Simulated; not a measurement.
# Mn2O2, PBE +U: a self-consistent calculation at fixed positions

Program: an electronic-structure code (development build), plane waves with its own PAW datasets. The cell is a known structure type with other elements put in, at an estimated volume. It was generated, and needn't be a real material.

## Input

Lengths are in Å, energies in eV and positions fractional. Keys for the starting density, mixing and convergence are left out.

```yaml
crystal:
  lattice:
    - [3.12669, 0.0, 0.0]
    - [-1.563345, 2.707793, 0.0]
    - [0.0, 0.0, 5.005101]
  symmetry: { detect: false, time_reversal: true }
  atoms:
    - { symbol: Mn, position: [0.3333, 0.6667, 0.0], spin: 4.5 }
    - { symbol: Mn, position: [0.6666, 0.3333, 0.5], spin: 4.5 }
    - { symbol: O, position: [0.3333, 0.6667, 0.3821] }
    - { symbol: O, position: [0.6666, 0.3333, 0.8821] }
kpoints:
  mp_grid: { grid: [7, 7, 4], shift: [0.0, 0.0, 0.0] }
magnetization:
  spin_polarized: true
scf:
  occupations: { method: fermi_dirac, width: 0.0776 }
  lower_state_search: standard
hamiltonian:
  pseudopotentials: { kind: paw }
  xc: pbe
  hubbard:
    projectors: atomic
    sites: [{ species: Mn, l: d, u_eff: 2.79 }]
    double_counting: amf
basis:
  ecutwfc: 420
```

## Result

- Free energy: -8932.3842 eV per cell, -2233.0960 eV per atom (its zero depends on the PAW datasets)
- Energy extrapolated to zero smearing: -8932.3706 eV per cell
- Valence electrons: 42
- k-points at the start of the run: 99
- Spin: collinear
- Total spin moment of the cell: about 0.0 μB

Electrons near each atom are the smooth valence density's integral over a sphere (radii in Å: Mn 1.40, O 0.95). The spheres may overlap, only waves up to 11 Å⁻¹ are summed, and the values aren't ionic charges. The spin moments are the program's own, from other spheres that don't overlap.

| Atom | Electrons | Spin moment, μB |
|---|---|---|
| Mn 1 | 15.34 | -0.58 |
| Mn 2 | 15.34 | 0.58 |
| O 3 | 5.85 | 0.01 |
| O 4 | 5.85 | -0.01 |

Long-wave Fourier components of the smooth valence density, as its integral over the cell times exp(-iG·r), in electrons:

| h k l | d, Å | Re | Im |
|---|---|---|---|
| 0 1 0 | 2.708 | -13.9 | 0.00 |
| 1 0 0 | 2.708 | -13.9 | -0.03 |
| 1 -1 0 | 2.708 | -13.9 | -0.03 |
| 0 0 2 | 2.503 | 19.1 | 7.79 |
| 0 1 1 | 2.382 | 4.39 | 10.6 |
| 0 1 -1 | 2.382 | -4.39 | 10.6 |
| 1 0 1 | 2.382 | -4.36 | -10.6 |
| 1 0 -1 | 2.382 | 4.37 | -10.6 |
| 1 -1 1 | 2.382 | 4.36 | 10.6 |
| 1 -1 -1 | 2.382 | -4.37 | 10.6 |
| 0 1 2 | 1.838 | -7.17 | -2.65 |
| 0 1 -2 | 1.838 | -7.17 | 2.65 |
| 1 0 2 | 1.838 | -7.20 | -2.61 |
| 1 0 -2 | 1.838 | -7.17 | 2.59 |

This state isn't known to be the ground state.
